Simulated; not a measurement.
# I6Si2, a composed functional: a self-consistent calculation at fixed positions

Program: an electronic-structure code (development build), plane waves with its own PAW datasets. The cell is strained, with displaced atoms. It was generated, and needn't be a real material.

## Input

Lengths are in Å, energies in eV and positions fractional. Keys for the starting density, mixing and convergence are left out.

```yaml
crystal:
  lattice:
    - [7.345115, -0.077238, -0.216614]
    - [-3.739448, 6.104563, 0.13474]
    - [-3.918674, 2.092137, 7.492209]
  atoms:
    - { symbol: I, position: [0.759029, 0.903246, 0.26628] }
    - { symbol: I, position: [0.090517, 0.549045, 0.283883] }
    - { symbol: I, position: [0.404409, 0.26308, 0.240141] }
    - { symbol: I, position: [0.216446, 0.070751, 0.749009] }
    - { symbol: I, position: [0.912555, 0.380828, 0.743016] }
    - { symbol: I, position: [0.588724, 0.767496, 0.748303] }
    - { symbol: Si, position: [0.05807, 0.954701, 0.146675] }
    - { symbol: Si, position: [0.960024, 0.056822, 0.851976] }
kpoints:
  mp_grid: { grid: [2, 2, 1], shift: [0, 0, 0] }
magnetization:
  spin_polarized: false
scf:
  occupations: { method: gaussian, width: 0.0895 }
hamiltonian:
  pseudopotentials: { kind: paw }
  xc:
    exchange: pbe
    correlation: pbe
    exx: { coeff: 0.106, omega: 0.193 }
basis:
  ecutwfc: 420
```

## Result

The hybrid ran on the mesh above. Its free energy and density were then corrected to a 3×3×3 mesh, by adding the change that a PBE run showed between the two meshes.

- Free energy: -46363.1292 eV per cell, -5795.3911 eV per atom (its zero depends on the PAW datasets)
- Valence electrons: 110
- k-points at the start of the run: 4
- Spin: not polarised

Electrons near each atom are the smooth valence density's integral over a sphere (radii in Å: I 1.40, Si 1.40). The spheres may overlap, only waves up to 11 Å⁻¹ are summed, and the values aren't ionic charges.

| Atom | Electrons |
|---|---|
| I 1 | 15.05 |
| I 2 | 15.03 |
| I 3 | 15.13 |
| I 4 | 15.15 |
| I 5 | 15.25 |
| I 6 | 15.15 |
| Si 7 | 3.43 |
| Si 8 | 4.01 |

Long-wave Fourier components of the smooth valence density, as its integral over the cell times exp(-iG·r), in electrons:

| h k l | d, Å | Re | Im |
|---|---|---|---|
| 0 0 1 | 7.365 | -0.95 | 0.42 |
| 1 -1 -1 | 6.182 | 9.26 | 0.37 |
| 1 0 0 | 5.914 | 9.43 | -0.72 |
| 0 1 0 | 5.837 | 6.13 | -3.61 |
| 1 0 -1 | 5.530 | 2.90 | -3.10 |
| 1 -1 0 | 5.369 | 8.93 | 8.15 |
| 0 1 1 | 5.334 | 5.89 | 4.35 |
| 1 -1 -2 | 4.283 | 0.24 | -3.44 |
| 0 1 -1 | 4.068 | 3.05 | -8.16 |
| 1 0 1 | 4.037 | -4.28 | 1.30 |
| 1 0 -2 | 3.684 | -2.39 | -4.78 |
| 0 0 2 | 3.683 | -69.8 | 4.42 |
| 2 -1 -1 | 3.667 | -33.1 | -1.58 |
| 0 1 2 | 3.585 | -6.23 | 1.22 |

This state isn't known to be the ground state.
